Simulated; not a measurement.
# Te8Ru4, PBE: a self-consistent calculation at fixed positions

Program: an electronic-structure code (development build), plane waves with its own PAW datasets. The cell is a crystal's, with a point defect. It was generated, and needn't be a real material.

## Input

Lengths are in Å, energies in eV and positions fractional. Keys for the starting density, mixing and convergence are left out.

```yaml
crystal:
  lattice:
    - [6.25205, -0.006149, -0.020402]
    - [-0.006149, 6.206132, 0.007815]
    - [-0.020402, 0.007815, 6.309345]
  atoms:
    - { symbol: Te, position: [0.384521, 0.367988, 0.381027] }
    - { symbol: Te, position: [0.11917, 0.61638, 0.868999] }
    - { symbol: Te, position: [0.889642, 0.120134, 0.617696] }
    - { symbol: Te, position: [0.619197, 0.882736, 0.126707] }
    - { symbol: Te, position: [0.626577, 0.623317, 0.615206] }
    - { symbol: Ru, position: [0.876808, 0.375246, 0.117746] }
    - { symbol: Te, position: [0.119007, 0.87888, 0.387951] }
    - { symbol: Te, position: [0.373967, 0.11192, 0.882626] }
    - { symbol: Te, position: [0.005932, 0.007029, 0.9942] }
    - { symbol: Ru, position: [0.496623, 0.996941, 0.503691] }
    - { symbol: Ru, position: [0.496821, 0.49398, 0.99598] }
    - { symbol: Ru, position: [0.998679, 0.502611, 0.513657] }
kpoints:
  mp_grid: { grid: [3, 3, 3], shift: [0.5, 0.5, 0.0] }
magnetization:
  spin_polarized: false
scf:
  occupations: { method: fermi_dirac }
  lower_state_search: "off"
hamiltonian:
  pseudopotentials: { kind: paw }
  xc: pbe
basis:
  ecutwfc: 420
```

## Result

- Free energy: -79347.1758 eV per cell, -6612.2647 eV per atom (its zero depends on the PAW datasets)
- Energy extrapolated to zero smearing: -79347.0609 eV per cell
- Valence electrons: 192
- k-points at the start of the run: 14
- Spin: not polarised

Electrons near each atom are the smooth valence density's integral over a sphere (radii in Å: Te 1.40, Ru 1.40). The spheres may overlap, only waves up to 11 Å⁻¹ are summed, and the values aren't ionic charges.

| Atom | Electrons |
|---|---|
| Te 1 | 14.33 |
| Te 2 | 14.40 |
| Te 3 | 14.44 |
| Te 4 | 14.36 |
| Te 5 | 14.38 |
| Ru 6 | 15.10 |
| Te 7 | 14.43 |
| Te 8 | 14.48 |
| Te 9 | 14.68 |
| Ru 10 | 15.55 |
| Ru 11 | 15.36 |
| Ru 12 | 15.53 |

Long-wave Fourier components of the smooth valence density, as its integral over the cell times exp(-iG·r), in electrons:

| h k l | d, Å | Re | Im |
|---|---|---|---|
| 0 0 1 | 6.309 | -1.84 | 2.56 |
| 1 0 0 | 6.252 | 0.76 | -0.80 |
| 0 1 0 | 6.206 | 0.80 | -1.51 |
| 1 0 -1 | 4.455 | -2.84 | -3.35 |
| 0 1 1 | 4.430 | -2.39 | -4.10 |
| 1 0 1 | 4.427 | 1.04 | 2.76 |
| 0 1 -1 | 4.419 | 0.63 | -1.22 |
| 1 -1 0 | 4.409 | -0.79 | -1.66 |
| 1 1 0 | 4.400 | -1.62 | -2.65 |
| 1 -1 -1 | 3.625 | 10.0 | 1.83 |
| 1 1 -1 | 3.614 | 11.4 | -0.40 |
| 1 1 1 | 3.604 | 12.2 | -1.41 |
| 1 -1 1 | 3.603 | 10.2 | 0.74 |
| 0 0 2 | 3.155 | 45.4 | -1.45 |

This state isn't known to be the ground state.
